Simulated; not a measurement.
# NaS2As, PBE0 with spin-orbit coupling: a self-consistent calculation at fixed positions

Program: an electronic-structure code (development build), plane waves with its own PAW datasets. The cell is a crystal's, with a point defect. It was generated, and needn't be a real material.

## Input

Lengths are in Å, energies in eV and positions fractional. Keys for the starting density, mixing and convergence are left out.

```yaml
crystal:
  lattice:
    - [1.959789, 3.3835, 0.020385]
    - [-2.02953, 3.423765, -0.11515]
    - [0.249884, -2.360573, 6.554002]
  atoms:
    - { symbol: Na, position: [0.961949, 0.015972, 0.027359] }
    - { symbol: S, position: [0.316488, 0.207431, 0.739403] }
    - { symbol: S, position: [0.767832, 0.758583, 0.215704] }
    - { symbol: As, position: [0.465788, 0.536255, 0.492748] }
kpoints:
  mp_grid: { grid: [3, 3, 2], shift: [0, 0, 0] }
magnetization:
  noncollinear: true
  spin_orbit: true
scf:
  occupations: { method: methfessel_paxton, width: 0.0309 }
hamiltonian:
  pseudopotentials: { kind: paw_fr }
  xc: pbe0
basis:
  ecutwfc: 420
```

## Result

The hybrid ran on the mesh above. Its free energy and density were then corrected to a 5×5×3 mesh, by adding the change that a PBE run showed between the two meshes.

- Free energy: -8149.1589 eV per cell, -2037.2897 eV per atom (its zero depends on the PAW datasets)
- Valence electrons: 36
- k-points at the start of the run: 10
- Spin: spinor wavefunctions, with every site's spin moment under 0.01 μB

Electrons near each atom are the smooth valence density's integral over a sphere (radii in Å: Na 1.40, S 1.32, As 1.40). The spheres may overlap, only waves up to 11 Å⁻¹ are summed, and the values aren't ionic charges.

| Atom | Electrons |
|---|---|
| Na 1 | 8.49 |
| S 2 | 5.16 |
| S 3 | 5.21 |
| As 4 | 13.35 |

Long-wave Fourier components of the smooth valence density, as the integral over the cell of the density times exp(-iG·r), in electrons:

| h k l | d, Å | Re | Im |
|---|---|---|---|
| 0 0 1 | 6.509 | -4.53 | -1.96 |
| 1 0 0 | 3.384 | -4.44 | -0.20 |
| 0 1 0 | 3.370 | -2.35 | 1.73 |
| 1 1 -1 | 3.367 | -4.41 | 2.92 |
| 0 1 -1 | 3.344 | 10.9 | -2.14 |
| 0 0 2 | 3.255 | 11.0 | -3.06 |
| 1 1 0 | 3.186 | 11.2 | 1.74 |
| 1 0 -1 | 3.174 | 11.1 | 6.73 |
| 1 0 1 | 2.856 | 20.3 | 2.34 |
| 1 1 -2 | 2.827 | 19.3 | 0.06 |
| 0 1 1 | 2.733 | 19.4 | -2.30 |
| 0 1 -2 | 2.692 | -3.82 | 4.59 |
| 1 1 1 | 2.532 | -2.82 | -0.49 |
| 1 0 -2 | 2.513 | -3.48 | 2.33 |

This state isn't known to be the ground state.
